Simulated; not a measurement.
# Cu8Ba2S6, LDA +U: a self-consistent calculation at fixed positions

Program: an electronic-structure code (development build), plane waves with its own PAW datasets. The cell is strained, with displaced atoms. It was generated, and needn't be a real material.

## Input

Lengths are in Å, energies in eV and positions fractional. Keys for the starting density, mixing and convergence are left out.

```yaml
crystal:
  lattice:
    - [4.089367, 0.012553, 0.041224]
    - [2.023244, -6.952333, 0.156908]
    - [-0.105369, 0.203963, -10.662114]
  atoms:
    - { symbol: Cu, position: [0.116775, 0.780293, 0.470885] }
    - { symbol: Cu, position: [0.855738, 0.205977, 0.977667] }
    - { symbol: Cu, position: [0.925342, 0.198823, 0.533076] }
    - { symbol: Cu, position: [0.102309, 0.796248, 0.040843] }
    - { symbol: Ba, position: [0.267558, 0.491699, 0.747943] }
    - { symbol: Ba, position: [0.758325, 0.48276, 0.248537] }
    - { symbol: S, position: [0.068163, 0.867799, 0.240465] }
    - { symbol: S, position: [0.930655, 0.13183, 0.743643] }
    - { symbol: S, position: [0.635351, 0.69814, 0.556888] }
    - { symbol: S, position: [0.384952, 0.283761, 0.077113] }
    - { symbol: S, position: [0.368113, 0.313362, 0.448521] }
    - { symbol: S, position: [0.672104, 0.726108, 0.936835] }
    - { symbol: Cu, position: [0.522985, 0.977261, 0.61536] }
    - { symbol: Cu, position: [0.474942, 0.997876, 0.125856] }
    - { symbol: Cu, position: [0.529942, 0.990849, 0.382319] }
    - { symbol: Cu, position: [0.505193, 0.032825, 0.885212] }
kpoints:
  mp_grid: { grid: [5, 3, 2], shift: [0.5, 0.5, 0.0] }
magnetization:
  spin_polarized: false
scf:
  occupations: { method: fermi_dirac, width: 0.0443 }
  lower_state_search: "off"
hamiltonian:
  pseudopotentials: { kind: paw }
  xc: lda
  hubbard:
    projectors: all-electron-ortho-atomic
    sites: [{ species: Cu, l: d, u: 2.54, j: 0.49 }]
basis:
  ecutwfc: 420
```

## Result

- Free energy: -69229.6114 eV per cell, -4326.8507 eV per atom (its zero depends on the PAW datasets)
- Energy extrapolated to zero smearing: -69229.6114 eV per cell
- Valence electrons: 208
- k-points at the start of the run: 16
- Spin: not polarised

Electrons near each atom are the smooth valence density's integral over a sphere (radii in Å: Cu 1.40, Ba 1.40, S 1.32). The spheres may overlap, only waves up to 11 Å⁻¹ are summed, and the values aren't ionic charges.

| Atom | Electrons |
|---|---|
| Cu 1 | 18.55 |
| Cu 2 | 18.66 |
| Cu 3 | 18.58 |
| Cu 4 | 18.81 |
| Ba 5 | 7.37 |
| Ba 6 | 7.38 |
| S 7 | 5.37 |
| S 8 | 5.31 |
| S 9 | 5.57 |
| S 10 | 5.59 |
| S 11 | 5.32 |
| S 12 | 5.39 |
| Cu 13 | 18.77 |
| Cu 14 | 18.79 |
| Cu 15 | 18.47 |
| Cu 16 | 18.63 |

Eigenvalues of the Hubbard occupation matrices (for one spin):

- Cu 1 3d: 0.97 0.98 0.99 0.99 0.99
- Cu 2 3d: 0.96 0.98 0.99 0.99 1.00
- Cu 3 3d: 0.97 0.98 0.98 0.99 0.99
- Cu 4 3d: 0.97 0.97 0.98 0.99 0.99
- Cu 13 3d: 0.95 0.99 0.99 0.99 0.99
- Cu 14 3d: 0.96 0.98 0.99 0.99 0.99
- Cu 15 3d: 0.97 0.98 0.99 0.99 0.99
- Cu 16 3d: 0.97 0.98 0.99 0.99 0.99

Long-wave Fourier components of the smooth valence density, as its integral over the cell times exp(-iG·r), in electrons:

| h k l | d, Å | Re | Im |
|---|---|---|---|
| 0 0 1 | 10.654 | -1.06 | -3.06 |
| 0 1 0 | 6.955 | 76.1 | -0.37 |
| 0 1 -1 | 5.930 | -12.4 | -4.45 |
| 0 1 1 | 5.723 | 16.3 | -6.92 |
| 0 0 2 | 5.327 | 59.8 | -6.56 |
| 0 1 -2 | 4.311 | 20.3 | 3.13 |
| 0 1 2 | 4.152 | 27.4 | -1.79 |
| 1 0 0 | 3.930 | -17.7 | 3.82 |
| 1 1 0 | 3.916 | -12.2 | 6.31 |
| 1 1 -1 | 3.712 | 1.34 | 5.30 |
| 1 0 -1 | 3.697 | 4.35 | 2.66 |
| 1 0 1 | 3.677 | -9.32 | 1.57 |
| 1 1 1 | 3.640 | 5.27 | 4.16 |
| 0 0 3 | 3.551 | -4.23 | -1.11 |

This state isn't known to be the ground state.
